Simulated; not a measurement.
# Ni2Si2Yb, PBE: a self-consistent calculation at fixed positions

Program: an electronic-structure code (development build), plane waves with its own PAW datasets. The cell is strained, with displaced atoms. It was generated, and needn't be a real material.

## Input

Lengths are in Å, energies in eV and positions fractional. Keys for the starting density, mixing and convergence are left out.

```yaml
crystal:
  lattice:
    - [-0.018372, 3.854642, 0.005523]
    - [3.964739, -0.018372, 0.037401]
    - [1.927569, 1.9114, -4.814097]
  atoms:
    - { symbol: Ni, position: [0.768143, 0.244523, 0.461343] }
    - { symbol: Ni, position: [0.230714, 0.747684, 0.52161] }
    - { symbol: Si, position: [0.375194, 0.375144, 0.220112] }
    - { symbol: Si, position: [0.632728, 0.658881, 0.74281] }
    - { symbol: Yb, position: [0.046326, 0.973128, 0.976328] }
kpoints:
  mp_grid: { grid: [5, 5, 4], shift: [0.0, 0.5, 0.0] }
magnetization:
  spin_polarized: false
scf:
  occupations: { method: fermi_dirac }
  lower_state_search: "off"
hamiltonian:
  pseudopotentials: { kind: paw }
  xc: pbe
basis:
  ecutwfc: 420
```

## Result

- Free energy: -26749.2144 eV per cell, -5349.8429 eV per atom (its zero depends on the PAW datasets)
- Energy extrapolated to zero smearing: -26749.1205 eV per cell
- Valence electrons: 68
- k-points at the start of the run: 51
- Spin: not polarised

Electrons near each atom are the smooth valence density's integral over a sphere (radii in Å: Ni 1.38, Si 1.40, Yb 1.40). The spheres may overlap, only waves up to 11 Å⁻¹ are summed, and the values aren't ionic charges.

| Atom | Electrons |
|---|---|
| Ni 1 | 18.01 |
| Ni 2 | 18.02 |
| Si 3 | 3.78 |
| Si 4 | 3.96 |
| Yb 5 | 22.16 |

Long-wave Fourier components of the smooth valence density, as its integral over the cell times exp(-iG·r), in electrons:

| h k l | d, Å | Re | Im |
|---|---|---|---|
| 0 0 1 | 4.835 | -11.0 | 1.38 |
| 0 1 0 | 3.692 | 16.2 | 3.36 |
| 0 1 1 | 3.644 | 8.58 | 5.23 |
| 1 0 0 | 3.584 | 18.5 | -5.14 |
| 1 0 1 | 3.577 | 17.4 | -2.70 |
| 1 -1 0 | 2.777 | -10.3 | -6.23 |
| 1 1 1 | 2.751 | -8.77 | -1.75 |
| 0 1 -1 | 2.524 | 19.9 | -0.02 |
| 0 1 2 | 2.478 | 22.6 | 7.75 |
| 1 0 -1 | 2.476 | 6.26 | -5.86 |
| 1 0 2 | 2.469 | 8.61 | -0.50 |
| 1 -1 1 | 2.419 | 37.5 | -3.54 |
| 0 0 2 | 2.417 | 34.8 | 6.29 |
| 1 1 0 | 2.406 | 37.7 | -1.02 |

This state isn't known to be the ground state.
